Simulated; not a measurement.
# Mn3V3As3, a composed functional: a self-consistent calculation at fixed positions

Program: an electronic-structure code (development build), plane waves with its own PAW datasets. The cell is a known structure type with other elements put in, at an estimated volume. It was generated, and needn't be a real material.

## Input

Lengths are in Å, energies in eV and positions fractional. Keys for the starting density, mixing and convergence are left out.

```yaml
crystal:
  lattice:
    - [6.52146014, 0.0, 0.0]
    - [-3.26072957, 5.6477513, 0.0]
    - [0.0, 0.0, 3.61730551]
  atoms:
    - { symbol: Mn, position: [0.594, 0.0, 0.5] }
    - { symbol: Mn, position: [0.406, 0.406, 0.5] }
    - { symbol: Mn, position: [0.0, 0.594, 0.5] }
    - { symbol: V, position: [0.257, 0.0, 0.0] }
    - { symbol: V, position: [0.743, 0.743, 0.0] }
    - { symbol: V, position: [0.0, 0.257, 0.0] }
    - { symbol: As, position: [0.0, 0.0, 0.5] }
    - { symbol: As, position: [0.3333, 0.6667, 0.0] }
    - { symbol: As, position: [0.6667, 0.3333, 0.0] }
kpoints:
  mp_grid: { grid: [3, 3, 5], shift: [0.0, 0.0, 0.5] }
magnetization:
  spin_polarized: false
scf:
  occupations: { method: fermi_dirac, width: 0.0182 }
  lower_state_search: "off"
hamiltonian:
  pseudopotentials: { kind: paw }
  xc: { exchange: { pbe: 0.53, b88: 0.47 }, correlation: lda }
basis:
  ecutwfc: 420
```

## Result

- Free energy: -35295.1711 eV per cell, -3921.6857 eV per atom (its zero depends on the PAW datasets)
- Energy extrapolated to zero smearing: -35295.1516 eV per cell
- Valence electrons: 129
- k-points at the start of the run: 12
- Spin: not polarised

Electrons near each atom are the smooth valence density's integral over a sphere (radii in Å: Mn 1.40, V 1.40, As 1.40). The spheres may overlap, only waves up to 11 Å⁻¹ are summed, and the values aren't ionic charges.

| Atom | Electrons |
|---|---|
| Mn 1 | 14.41 |
| Mn 2 | 14.41 |
| Mn 3 | 14.41 |
| V 4 | 12.40 |
| V 5 | 12.40 |
| V 6 | 12.40 |
| As 7 | 14.70 |
| As 8 | 14.47 |
| As 9 | 14.47 |

Long-wave Fourier components of the smooth valence density, as its integral over the cell times exp(-iG·r), in electrons:

| h k l | d, Å | Re | Im |
|---|---|---|---|
| 0 1 0 | 5.648 | 1.46 | 0.00 |
| 1 0 0 | 5.648 | 1.46 | 0.00 |
| 1 -1 0 | 5.648 | 1.45 | 0.00 |
| 0 0 1 | 3.617 | 4.99 | 0.00 |
| 1 1 0 | 3.261 | 8.12 | 3.84 |
| 2 -1 0 | 3.261 | 8.12 | -3.84 |
| 1 -2 0 | 3.261 | 8.12 | 3.84 |
| 0 1 1 | 3.046 | -5.67 | 0.00 |
| 0 1 -1 | 3.046 | -5.67 | 0.00 |
| 1 0 1 | 3.046 | -5.67 | 0.00 |
| 1 0 -1 | 3.046 | -5.67 | 0.00 |
| 1 -1 1 | 3.046 | -5.68 | 0.00 |
| 1 -1 -1 | 3.046 | -5.68 | 0.00 |
| 0 2 0 | 2.824 | 9.77 | 0.00 |

This state isn't known to be the ground state.
